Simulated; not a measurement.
# TlCs2F6Bi, revPBE0: a self-consistent calculation at fixed positions

Program: an electronic-structure code (development build), plane waves with its own PAW datasets. The cell is strained, with displaced atoms. It was generated, and needn't be a real material.

## Input

Lengths are in Å, energies in eV and positions fractional. Keys for the starting density, mixing and convergence are left out.

```yaml
crystal:
  lattice:
    - [0.126926, 4.811486, 4.595857]
    - [4.892595, 0.052358, 4.670425]
    - [4.951577, 4.945037, -0.006624]
  atoms:
    - { symbol: Tl, position: [0.553838, 0.467592, 0.531467] }
    - { symbol: Cs, position: [0.250679, 0.214285, 0.304176] }
    - { symbol: Cs, position: [0.784094, 0.708401, 0.769054] }
    - { symbol: F, position: [0.731573, 0.255728, 0.250726] }
    - { symbol: F, position: [0.264185, 0.729003, 0.229507] }
    - { symbol: F, position: [0.229177, 0.745828, 0.744165] }
    - { symbol: F, position: [0.813257, 0.217799, 0.774303] }
    - { symbol: F, position: [0.194341, 0.233601, 0.835709] }
    - { symbol: F, position: [0.74739, 0.799951, 0.234114] }
    - { symbol: Bi, position: [0.954801, 0.010389, 0.032073] }
kpoints:
  mp_grid: { grid: [2, 2, 2], shift: [0, 0, 0] }
magnetization:
  spin_polarized: false
scf:
  occupations: { method: fermi_dirac }
hamiltonian:
  pseudopotentials: { kind: paw }
  xc: revpbe0
basis:
  ecutwfc: 420
```

## Result

The hybrid ran on the mesh above. Its free energy and density were then corrected to a 4×3×3 mesh, by adding the change that a revPBE run showed between the two meshes.

- Free energy: -40079.5020 eV per cell, -4007.9502 eV per atom (its zero depends on the PAW datasets)
- Valence electrons: 88
- k-points at the start of the run: 8
- Spin: not polarised

Electrons near each atom are the smooth valence density's integral over a sphere (radii in Å: Tl 1.40, Cs 1.40, F 0.96, Bi 1.40). The spheres may overlap, only waves up to 11 Å⁻¹ are summed, and the values aren't ionic charges.

| Atom | Electrons |
|---|---|
| Tl 1 | 11.22 |
| Cs 2 | 6.70 |
| Cs 3 | 6.70 |
| F 4 | 6.73 |
| F 5 | 6.70 |
| F 6 | 6.71 |
| F 7 | 6.82 |
| F 8 | 6.76 |
| F 9 | 6.84 |
| Bi 10 | 12.98 |

Long-wave Fourier components of the smooth valence density, as its integral over the cell times exp(-iG·r), in electrons:

| h k l | d, Å | Re | Im |
|---|---|---|---|
| 0 0 1 | 5.591 | 5.62 | -0.92 |
| 1 1 1 | 5.580 | 5.49 | 2.89 |
| 0 1 0 | 5.507 | 3.99 | -3.01 |
| 1 0 0 | 5.391 | 6.90 | 6.16 |
| 0 1 1 | 4.856 | 21.4 | -5.22 |
| 1 0 1 | 4.849 | 22.6 | 4.04 |
| 1 1 0 | 4.636 | 23.2 | -0.82 |
| 1 1 2 | 3.499 | 11.2 | -13.1 |
| 0 1 -1 | 3.380 | 12.7 | 4.20 |
| 1 2 1 | 3.378 | 12.6 | 1.88 |
| 1 -1 0 | 3.367 | 10.7 | 2.80 |
| 1 0 -1 | 3.328 | 12.6 | -4.29 |
| 2 1 1 | 3.322 | 11.1 | 2.21 |
| 1 0 2 | 2.953 | 3.02 | 3.27 |

This state isn't known to be the ground state.
